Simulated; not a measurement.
# HfO6H6, a composed functional: a self-consistent calculation at fixed positions

Program: an electronic-structure code (development build), plane waves with its own PAW datasets. The system is an isolated atom, molecule or cluster in a periodic box.

## Input

Lengths are in Å, energies in eV and positions fractional. Keys for the starting density, mixing and convergence are left out.

```yaml
crystal:
  lattice:
    - [17.060475, 0.0, 0.0]
    - [0.0, 16.837363, 0.0]
    - [0.0, 0.0, 17.078273]
  atoms:
    - { symbol: Hf, position: [0.488501112, 0.481612557, 0.486694527] }
    - { symbol: O, position: [0.508994799, 0.517266347, 0.349190664] }
    - { symbol: H, position: [0.5285792, 0.575347845, 0.341254031] }
    - { symbol: O, position: [0.358645588, 0.529109072, 0.478613066] }
    - { symbol: H, position: [0.341610037, 0.586206018, 0.492162241] }
    - { symbol: O, position: [0.459526274, 0.453955031, 0.624193757] }
    - { symbol: H, position: [0.471767158, 0.487387168, 0.658745969] }
    - { symbol: O, position: [0.623751157, 0.437184043, 0.502034658] }
    - { symbol: H, position: [0.658389963, 0.474030619, 0.514986501] }
    - { symbol: O, position: [0.529324807, 0.609377439, 0.532129151] }
    - { symbol: H, position: [0.490458351, 0.653863294, 0.529417706] }
    - { symbol: O, position: [0.44423799, 0.35730779, 0.443150443] }
    - { symbol: H, position: [0.395168363, 0.346136706, 0.430011753] }
kpoints:
  mp_grid: { grid: [1, 1, 1], shift: [0.0, 0.0, 0.0] }
magnetization:
  spin_polarized: false
scf:
  occupations: { method: fermi_dirac, width: 0.0518 }
  lower_state_search: "off"
hamiltonian:
  pseudopotentials: { kind: paw }
  xc:
    exchange: { pbe: { weight: 1.0, kappa: 0.612, mu: 0.1997 } }
    correlation: pbe
basis:
  ecutwfc: 420
```

## Result

- Free energy: -19165.7979 eV per cell, -1474.2921 eV per atom (its zero depends on the PAW datasets)
- Energy extrapolated to zero smearing: -19165.6977 eV per cell
- Valence electrons: 68
- k-points at the start of the run: 1
- Spin: not polarised

Electrons near each atom are the smooth valence density's integral over a sphere (radii in Å: Hf 1.40, O 0.95, H 0.66). The spheres may overlap, only waves up to 11 Å⁻¹ are summed, and the values aren't ionic charges.

| Atom | Electrons |
|---|---|
| Hf 1 | 23.33 |
| O 2 | 5.56 |
| H 3 | 0.87 |
| O 4 | 5.60 |
| H 5 | 0.89 |
| O 6 | 5.77 |
| H 7 | 1.44 |
| O 8 | 5.73 |
| H 9 | 1.29 |
| O 10 | 5.64 |
| H 11 | 0.96 |
| O 12 | 5.76 |
| H 13 | 1.28 |

Long-wave Fourier components of the smooth valence density, as its integral over the cell times exp(-iG·r), in electrons:

| h k l | d, Å | Re | Im |
|---|---|---|---|
| 0 0 1 | 17.078 | -61.2 | -4.59 |
| 1 0 0 | 17.061 | -61.4 | -4.98 |
| 0 1 0 | 16.837 | -61.4 | -5.65 |
| 1 0 1 | 12.070 | 54.4 | 8.61 |
| 1 0 -1 | 12.070 | 55.4 | 0.19 |
| 0 1 1 | 11.990 | 54.4 | 9.17 |
| 0 1 -1 | 11.990 | 55.9 | 1.18 |
| 1 1 0 | 11.984 | 54.9 | 9.31 |
| 1 -1 0 | 11.984 | 55.9 | -0.69 |
| 1 1 1 | 9.810 | -48.3 | -11.9 |
| 1 1 -1 | 9.810 | -50.0 | -4.94 |
| 1 -1 1 | 9.810 | -50.2 | -3.17 |
| 1 -1 -1 | 9.810 | -49.0 | 4.69 |
| 0 0 2 | 8.539 | 45.6 | 6.86 |

This state isn't known to be the ground state.
